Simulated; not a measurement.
# NbSb2, a composed functional: a self-consistent calculation at fixed positions

Program: an electronic-structure code (development build), plane waves with its own PAW datasets. The cell is a known structure type with other elements put in, then strained and with its atoms displaced. It was generated, and needn't be a real material.

## Input

Lengths are in Å, energies in eV and positions fractional. Keys for the starting density, mixing and convergence are left out.

```yaml
crystal:
  lattice:
    - [0.01047, 3.274986, 3.28635]
    - [3.277654, 0.009804, 3.287016]
    - [3.270279, 3.268276, 0.01718]
  atoms:
    - { symbol: Nb, position: [0.984477, 0.976492, 0.055017] }
    - { symbol: Sb, position: [0.269911, 0.237223, 0.250472] }
    - { symbol: Sb, position: [0.814493, 0.747566, 0.749642] }
kpoints:
  mp_grid: { grid: [5, 5, 5], shift: [0.0, 0.5, 0.5] }
magnetization:
  spin_polarized: false
scf:
  occupations: { method: fermi_dirac }
  lower_state_search: "off"
hamiltonian:
  pseudopotentials: { kind: paw }
  xc: { exchange: b88, correlation: vwn5 }
basis:
  ecutwfc: 420
```

## Result

- Free energy: -17738.8719 eV per cell, -5912.9573 eV per atom (its zero depends on the PAW datasets)
- Energy extrapolated to zero smearing: -17738.8151 eV per cell
- Valence electrons: 43
- k-points at the start of the run: 63
- Spin: not polarised

Electrons near each atom are the smooth valence density's integral over a sphere (radii in Å: Nb 1.40, Sb 1.40). The spheres may overlap, only waves up to 11 Å⁻¹ are summed, and the values aren't ionic charges.

| Atom | Electrons |
|---|---|
| Nb 1 | 11.61 |
| Sb 2 | 13.35 |
| Sb 3 | 13.38 |

Long-wave Fourier components of the smooth valence density, as its integral over the cell times exp(-iG·r), in electrons:

| h k l | d, Å | Re | Im |
|---|---|---|---|
| 1 1 1 | 3.792 | 5.01 | -0.07 |
| 0 1 0 | 3.776 | 9.11 | 1.29 |
| 1 0 0 | 3.776 | 11.3 | 0.10 |
| 0 0 1 | 3.765 | 7.94 | -2.92 |
| 1 1 0 | 3.278 | -11.1 | 5.97 |
| 0 1 1 | 3.269 | -11.7 | -2.43 |
| 1 0 1 | 3.267 | -11.0 | 3.13 |
| 1 2 1 | 2.321 | 18.2 | -2.07 |
| 2 1 1 | 2.320 | 16.6 | -6.17 |
| 1 1 2 | 2.312 | 17.6 | -5.01 |
| 1 -1 0 | 2.309 | 18.0 | -4.50 |
| 1 0 -1 | 2.308 | 17.6 | -1.51 |
| 0 1 -1 | 2.308 | 18.1 | 2.95 |
| 2 2 1 | 1.981 | 7.08 | -0.99 |

This state isn't known to be the ground state.
